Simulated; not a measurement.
# PdSe2, a composed functional: a self-consistent calculation at fixed positions

Program: an electronic-structure code (development build), plane waves with its own PAW datasets. The cell is a known structure type with other elements put in, at an estimated volume. It was generated, and needn't be a real material.

## Input

Lengths are in Å, energies in eV and positions fractional. Keys for the starting density, mixing and convergence are left out.

```yaml
crystal:
  lattice:
    - [1.857378, 3.217072, 0.0]
    - [-1.857378, 3.217072, 0.0]
    - [0.0, 0.0, 4.717598]
  atoms:
    - { symbol: Pd, position: [0.0, 0.0, 0.0] }
    - { symbol: Se, position: [0.33333, 0.33334, 0.25] }
    - { symbol: Se, position: [0.66667, 0.66666, 0.75] }
kpoints:
  mp_grid: { grid: [6, 6, 4], shift: [0.0, 0.0, 0.0] }
magnetization:
  spin_polarized: false
scf:
  occupations: { method: fermi_dirac }
  lower_state_search: "off"
hamiltonian:
  pseudopotentials: { kind: paw }
  xc:
    exchange: { pbe: { weight: 1.0, kappa: 0.465, mu: 0.1485 } }
    correlation: lda
basis:
  ecutwfc: 420
```

## Result

- Free energy: -17896.7205 eV per cell, -5965.5735 eV per atom (its zero depends on the PAW datasets)
- Energy extrapolated to zero smearing: -17896.7020 eV per cell
- Valence electrons: 50
- k-points at the start of the run: 24
- Spin: not polarised

Electrons near each atom are the smooth valence density's integral over a sphere (radii in Å: Pd 1.40, Se 1.40). The spheres may overlap, only waves up to 11 Å⁻¹ are summed, and the values aren't ionic charges.

| Atom | Electrons |
|---|---|
| Pd 1 | 17.69 |
| Se 2 | 15.17 |
| Se 3 | 15.17 |

Long-wave Fourier components of the smooth valence density, as the integral over the cell of the density times exp(-iG·r), in electrons:

| h k l | d, Å | Re | Im |
|---|---|---|---|
| 0 0 1 | 4.718 | 14.8 | 0.00 |
| 1 1 0 | 3.217 | 0.92 | 0.00 |
| 0 1 0 | 3.217 | 0.92 | 0.00 |
| 1 0 0 | 3.217 | 0.92 | 0.00 |
| 1 1 1 | 2.658 | 27.8 | 0.00 |
| 1 1 -1 | 2.658 | -6.87 | 0.00 |
| 0 1 1 | 2.658 | -6.87 | 0.00 |
| 0 1 -1 | 2.658 | 27.8 | 0.00 |
| 1 0 1 | 2.658 | -6.87 | 0.00 |
| 1 0 -1 | 2.658 | 27.8 | 0.00 |
| 0 0 2 | 2.359 | -8.97 | 0.00 |
| 0 1 2 | 1.902 | 14.2 | 0.00 |
| 0 1 -2 | 1.902 | 14.2 | 0.00 |
| 1 0 2 | 1.902 | 14.2 | 0.00 |

This state isn't known to be the ground state.
